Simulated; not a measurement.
# Si2Rh4Ce2, revPBE: a self-consistent calculation at fixed positions

Program: an electronic-structure code (development build), plane waves with its own PAW datasets. The cell matches entry 1533784 of the Crystallography Open Database, at 0.998 times its volume per atom.

## Input

Lengths are in Å, energies in eV and positions fractional. Keys for the starting density, mixing and convergence are left out.

```yaml
crystal:
  lattice:
    - [2.01938045, 8.85943021, 0.0]
    - [2.01938045, -8.85943021, 0.0]
    - [0.0, 0.0, -4.06494443]
  atoms:
    - { symbol: Si, position: [0.3203, 0.6797, 0.75] }
    - { symbol: Si, position: [0.6797, 0.3203, 0.25] }
    - { symbol: Rh, position: [0.75019, 0.24981, 0.75] }
    - { symbol: Rh, position: [0.24981, 0.75019, 0.25] }
    - { symbol: Ce, position: [0.09897, 0.90103, 0.75] }
    - { symbol: Ce, position: [0.90103, 0.09897, 0.25] }
    - { symbol: Rh, position: [0.45339, 0.54661, 0.75] }
    - { symbol: Rh, position: [0.54661, 0.45339, 0.25] }
kpoints:
  mp_grid: { grid: [5, 5, 5], shift: [0.0, 0.0, 0.0] }
magnetization:
  spin_polarized: false
scf:
  occupations: { method: fermi_dirac }
  lower_state_search: "off"
hamiltonian:
  pseudopotentials: { kind: paw }
  xc: revpbe
basis:
  ecutwfc: 420
```

## Result

- Free energy: -40081.9532 eV per cell, -5010.2442 eV per atom (its zero depends on the PAW datasets)
- Energy extrapolated to zero smearing: -40081.7585 eV per cell
- Valence electrons: 100
- k-points at the start of the run: 27
- Spin: not polarised

Electrons near each atom are the smooth valence density's integral over a sphere (radii in Å: Si 1.40, Rh 1.40, Ce 1.40). The spheres may overlap, only waves up to 11 Å⁻¹ are summed, and the values aren't ionic charges.

| Atom | Electrons |
|---|---|
| Si 1 | 4.01 |
| Si 2 | 4.01 |
| Rh 3 | 16.60 |
| Rh 4 | 16.60 |
| Ce 5 | 9.33 |
| Ce 6 | 9.33 |
| Rh 7 | 16.43 |
| Rh 8 | 16.43 |

Long-wave Fourier components of the smooth valence density, as its integral over the cell times exp(-iG·r), in electrons:

| h k l | d, Å | Re | Im |
|---|---|---|---|
| 1 -1 0 | 8.859 | -2.96 | 0.00 |
| 2 -2 0 | 4.430 | 25.0 | 0.00 |
| 0 1 0 | 3.938 | -15.6 | 0.00 |
| 1 0 0 | 3.938 | -15.6 | 0.00 |
| 1 -1 1 | 3.695 | -4.88 | 0.00 |
| 1 -1 -1 | 3.695 | 4.88 | 0.00 |
| 1 -2 0 | 3.334 | -15.3 | 0.00 |
| 2 -1 0 | 3.334 | -15.3 | 0.00 |
| 2 -2 1 | 2.995 | -12.0 | 0.00 |
| 2 -2 -1 | 2.995 | 12.0 | 0.00 |
| 3 -3 0 | 2.953 | -30.7 | 0.00 |
| 0 1 1 | 2.828 | 8.08 | 0.00 |
| 0 1 -1 | 2.828 | -8.08 | 0.00 |
| 1 0 1 | 2.828 | -8.08 | 0.00 |

This state isn't known to be the ground state.
